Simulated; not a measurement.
# CeSb, PBE: a self-consistent calculation at fixed positions

Program: an electronic-structure code (development build), plane waves with its own PAW datasets. The cell is a known structure type with other elements put in, then strained and with its atoms displaced. It was generated, and needn't be a real material.

## Input

Lengths are in Å, energies in eV and positions fractional. Keys for the starting density, mixing and convergence are left out.

```yaml
crystal:
  lattice:
    - [5.8e-05, 3.168643, 3.16961]
    - [3.171192, -0.000627, 3.170294]
    - [3.170848, 3.168983, -0.000282]
  atoms:
    - { symbol: Ce, position: [0.99572, 0.988859, 0.004717] }
    - { symbol: Sb, position: [0.493692, 0.485424, 0.513334] }
kpoints:
  mp_grid: { grid: [5, 5, 5], shift: [0.0, 0.0, 0.0] }
magnetization:
  spin_polarized: false
scf:
  occupations: { method: fermi_dirac }
  lower_state_search: "off"
hamiltonian:
  pseudopotentials: { kind: paw }
  xc: pbe
basis:
  ecutwfc: 420
```

## Result

- Free energy: -13062.2629 eV per cell, -6531.1315 eV per atom (its zero depends on the PAW datasets)
- Energy extrapolated to zero smearing: -13062.1388 eV per cell
- Valence electrons: 27
- k-points at the start of the run: 63
- Spin: not polarised

Electrons near each atom are the smooth valence density's integral over a sphere (radii in Å: Ce 1.40, Sb 1.40). The spheres may overlap, only waves up to 11 Å⁻¹ are summed, and the values aren't ionic charges.

| Atom | Electrons |
|---|---|
| Ce 1 | 9.30 |
| Sb 2 | 13.29 |

Long-wave Fourier components of the smooth valence density, as its integral over the cell times exp(-iG·r), in electrons:

| h k l | d, Å | Re | Im |
|---|---|---|---|
| 0 1 0 | 3.661 | -4.29 | -0.53 |
| 0 0 1 | 3.661 | -4.28 | 0.69 |
| 1 1 1 | 3.660 | -4.32 | -0.08 |
| 1 0 0 | 3.660 | -4.31 | -0.25 |
| 0 1 1 | 3.171 | 14.3 | 0.27 |
| 1 1 0 | 3.170 | 14.2 | 1.70 |
| 1 0 1 | 3.169 | 14.2 | -0.43 |
| 1 2 1 | 2.242 | 8.92 | 1.24 |
| 1 0 -1 | 2.242 | 8.95 | 0.95 |
| 1 -1 0 | 2.242 | 8.99 | -0.45 |
| 0 1 -1 | 2.242 | 8.90 | 1.39 |
| 1 1 2 | 2.241 | 9.00 | -0.15 |
| 2 1 1 | 2.241 | 8.97 | 0.80 |
| 0 2 1 | 1.912 | -4.18 | -0.41 |

This state isn't known to be the ground state.
